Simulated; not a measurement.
# Sr2Fe2O4, r2SCAN +U: a self-consistent calculation at fixed positions

Program: an electronic-structure code (development build), plane waves with its own PAW datasets. The cell matches entry 4124111 of the Crystallography Open Database, at 1.016 times its volume per atom.

## Input

Lengths are in Å, energies in eV and positions fractional. Keys for the starting density, mixing and convergence are left out.

```yaml
crystal:
  lattice:
    - [4.01228835, 0.0, 3.49328368]
    - [0.0, 4.01228835, 0.0]
    - [4.01228835, 0.0, -3.49328368]
  atoms:
    - { symbol: Sr, position: [0.0, 0.5, 0.5], spin: 0.0 }
    - { symbol: Sr, position: [0.5, 0.5, 0.0], spin: 0.0 }
    - { symbol: Fe, position: [0.0, 0.0, 0.0], spin: 4.0 }
    - { symbol: Fe, position: [0.5, 0.0, 0.5], spin: -4.0 }
    - { symbol: O, position: [0.25, 0.0, 0.25], spin: 0.0 }
    - { symbol: O, position: [0.75, 0.0, 0.75], spin: 0.0 }
    - { symbol: O, position: [0.0, 0.5, 0.0], spin: 0.0 }
    - { symbol: O, position: [0.5, 0.5, 0.5], spin: 0.0 }
kpoints:
  mp_grid: { grid: [4, 5, 4], shift: [0.5, 0.5, 0.5] }
magnetization:
  spin_polarized: true
scf:
  occupations: { method: cold, width: 0.0206 }
hamiltonian:
  pseudopotentials: { kind: paw }
  xc: r2scan
  hubbard: { projectors: atomic, sites: [{ species: Fe, l: d, u_eff: 5.3 }] }
basis:
  ecutwfc: 500
```

## Result

- Free energy: -18360.4390 eV per cell, -2295.0549 eV per atom (its zero depends on the PAW datasets)
- Energy extrapolated to zero smearing: -18360.4390 eV per cell
- Valence electrons: 76
- k-points at the start of the run: 18
- Spin: collinear
- Total spin moment of the cell: about 0.0 μB

Electrons near each atom are the smooth valence density's integral over a sphere (radii in Å: Sr 1.40, Fe 1.40, O 0.95). The spheres may overlap, only waves up to 11 Å⁻¹ are summed, and the values aren't ionic charges. The spin moments are the program's own, from other spheres that don't overlap.

| Atom | Electrons | Spin moment, μB |
|---|---|---|
| Sr 1 | 8.09 | 0.00 |
| Sr 2 | 8.09 | 0.00 |
| Fe 3 | 15.61 | 3.42 |
| Fe 4 | 15.61 | -3.42 |
| O 5 | 5.74 | 0.00 |
| O 6 | 5.74 | 0.00 |
| O 7 | 5.74 | 0.10 |
| O 8 | 5.74 | -0.10 |

Long-wave Fourier components of the smooth valence density, as its integral over the cell times exp(-iG·r), in electrons:

| h k l | d, Å | Re | Im |
|---|---|---|---|
| 1 0 1 | 4.012 | 13.2 | 0.00 |
| 0 1 0 | 4.012 | 13.2 | 0.00 |
| 1 0 -1 | 3.493 | 33.3 | 0.00 |
| 1 1 1 | 2.837 | 13.0 | 0.00 |
| 1 -1 1 | 2.837 | 13.0 | 0.00 |
| 0 0 2 | 2.635 | 28.7 | 0.00 |
| 1 1 -1 | 2.635 | 28.7 | 0.00 |
| 1 -1 -1 | 2.635 | 28.7 | 0.00 |
| 2 0 0 | 2.635 | 28.7 | 0.00 |
| 0 1 2 | 2.202 | -1.24 | 0.00 |
| 0 1 -2 | 2.202 | -1.24 | 0.00 |
| 2 1 0 | 2.202 | -1.24 | 0.00 |
| 2 -1 0 | 2.202 | -1.24 | 0.00 |
| 2 0 2 | 2.006 | 34.1 | 0.00 |

This state isn't known to be the ground state.
